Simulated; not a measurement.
# Al8Ba4, PBE: a self-consistent calculation at fixed positions

Program: an electronic-structure code (development build), plane waves with its own PAW datasets. The cell is a slab in vacuum. It was generated, and needn't be a real material.

## Input

Lengths are in Å, energies in eV and positions fractional. Keys for the starting density, mixing and convergence are left out.

```yaml
crystal:
  lattice:
    - [7.186786, 0.0, 0.0]
    - [0.321549, 9.378583, 0.0]
    - [0.0, 0.0, 15.449658]
  atoms:
    - { symbol: Al, position: [0.048643, 0.328498, 0.218966] }
    - { symbol: Al, position: [0.501778, 0.824349, 0.214361] }
    - { symbol: Al, position: [0.552702, 0.476198, 0.175417] }
    - { symbol: Al, position: [0.990475, 0.970137, 0.176681] }
    - { symbol: Ba, position: [0.245281, 0.905576, 0.036971] }
    - { symbol: Ba, position: [0.2513, 0.409411, 0.040543] }
    - { symbol: Ba, position: [0.750634, 0.696664, 0.105778] }
    - { symbol: Ba, position: [0.772567, 0.201611, 0.107874] }
    - { symbol: Al, position: [0.155812, 0.661176, 0.123544] }
    - { symbol: Al, position: [0.365581, 0.168125, 0.120425] }
    - { symbol: Al, position: [0.644551, 0.935711, 0.027714] }
    - { symbol: Al, position: [0.861818, 0.442191, 0.032196] }
kpoints:
  mp_grid: { grid: [3, 2, 1], shift: [0.0, 0.5, 0.0] }
magnetization:
  spin_polarized: false
scf:
  occupations: { method: fermi_dirac }
  lower_state_search: "off"
hamiltonian:
  pseudopotentials: { kind: paw }
  xc: pbe
basis:
  ecutwfc: 420
```

## Result

- Free energy: -28083.3236 eV per cell, -2340.2770 eV per atom (its zero depends on the PAW datasets)
- Energy extrapolated to zero smearing: -28083.1652 eV per cell
- Valence electrons: 64
- k-points at the start of the run: 3
- Spin: not polarised

Electrons near each atom are the smooth valence density's integral over a sphere (radii in Å: Al 1.40, Ba 1.40). The spheres may overlap, only waves up to 11 Å⁻¹ are summed, and the values aren't ionic charges.

| Atom | Electrons |
|---|---|
| Al 1 | 1.72 |
| Al 2 | 1.77 |
| Al 3 | 1.84 |
| Al 4 | 1.84 |
| Ba 5 | 7.57 |
| Ba 6 | 7.62 |
| Ba 7 | 7.71 |
| Ba 8 | 7.64 |
| Al 9 | 2.03 |
| Al 10 | 2.00 |
| Al 11 | 2.01 |
| Al 12 | 2.11 |

Long-wave Fourier components of the smooth valence density, as its integral over the cell times exp(-iG·r), in electrons:

| h k l | d, Å | Re | Im |
|---|---|---|---|
| 0 0 1 | 15.450 | 46.7 | -32.2 |
| 0 1 0 | 9.379 | -0.63 | 0.27 |
| 0 1 1 | 8.017 | -0.48 | 0.87 |
| 0 1 -1 | 8.017 | -0.30 | -0.21 |
| 0 0 2 | 7.725 | 15.9 | -36.4 |
| 1 0 0 | 7.183 | 1.21 | 0.39 |
| 1 0 1 | 6.513 | 4.98 | -2.43 |
| 1 0 -1 | 6.513 | -3.27 | -1.02 |
| 0 1 2 | 5.963 | -0.06 | 1.05 |
| 0 1 -2 | 5.963 | 0.10 | -0.33 |
| 1 1 0 | 5.799 | -1.40 | -2.59 |
| 1 -1 0 | 5.610 | -0.76 | 2.11 |
| 1 1 1 | 5.429 | -3.43 | -0.90 |
| 1 1 -1 | 5.429 | 0.53 | -0.28 |

This state isn't known to be the ground state.
